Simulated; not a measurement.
# CsClO4F, r2SCAN: a self-consistent calculation at fixed positions

Program: an electronic-structure code (development build), plane waves with its own PAW datasets. The cell is a crystal's, with a point defect. It was generated, and needn't be a real material.

## Input

Lengths are in Å, energies in eV and positions fractional. Keys for the starting density, mixing and convergence are left out.

```yaml
crystal:
  lattice:
    - [0.005176, 4.20503, 4.163567]
    - [4.189186, 0.0481, 4.120644]
    - [4.164578, 4.137498, 0.072707]
  atoms:
    - { symbol: Cs, position: [0.489131, 0.530559, 0.500137] }
    - { symbol: Cl, position: [0.978881, 0.009426, 0.007365] }
    - { symbol: O, position: [0.103966, 0.14107, 0.125252] }
    - { symbol: O, position: [0.661198, 0.107233, 0.103381] }
    - { symbol: O, position: [0.115494, 0.143554, 0.616398] }
    - { symbol: O, position: [0.151172, 0.638574, 0.069432] }
    - { symbol: F, position: [0.376236, 0.756432, 0.923744] }
kpoints:
  mp_grid: { grid: [4, 4, 4], shift: [0.0, 0.5, 0.5] }
magnetization:
  spin_polarized: false
scf:
  occupations: { method: gaussian, width: 0.0314 }
  lower_state_search: "off"
hamiltonian:
  pseudopotentials: { kind: paw }
  xc: r2scan
basis:
  ecutwfc: 500
```

## Result

- Free energy: -9838.3880 eV per cell, -1405.4840 eV per atom (its zero depends on the PAW datasets)
- Energy extrapolated to zero smearing: -9838.3867 eV per cell
- Valence electrons: 47
- k-points at the start of the run: 32
- Spin: not polarised

Electrons near each atom are the smooth valence density's integral over a sphere (radii in Å: Cs 1.40, Cl 1.28, O 0.95, F 0.96). The spheres may overlap, only waves up to 11 Å⁻¹ are summed, and the values aren't ionic charges.

| Atom | Electrons |
|---|---|
| Cs 1 | 6.68 |
| Cl 2 | 7.38 |
| O 3 | 5.44 |
| O 4 | 5.72 |
| O 5 | 5.43 |
| O 6 | 5.57 |
| F 7 | 6.72 |

Long-wave Fourier components of the smooth valence density, as its integral over the cell times exp(-iG·r), in electrons:

| h k l | d, Å | Re | Im |
|---|---|---|---|
| 1 1 1 | 4.832 | 12.3 | 6.46 |
| 1 0 0 | 4.823 | 3.38 | -10.8 |
| 0 1 0 | 4.756 | 7.26 | -0.87 |
| 0 0 1 | 4.719 | 13.5 | -2.97 |
| 0 1 1 | 4.174 | 6.37 | 3.92 |
| 1 0 1 | 4.146 | 8.83 | -4.79 |
| 1 1 0 | 4.104 | 14.9 | -5.20 |
| 2 1 1 | 2.959 | 0.99 | -1.67 |
| 1 -1 0 | 2.949 | 2.04 | 8.47 |
| 1 2 1 | 2.937 | 7.67 | 4.14 |
| 1 1 2 | 2.934 | 10.1 | 2.32 |
| 1 0 -1 | 2.916 | 0.18 | -0.80 |
| 0 1 -1 | 2.877 | 8.58 | 5.91 |
| 2 0 1 | 2.521 | -7.51 | -0.23 |

This state isn't known to be the ground state.
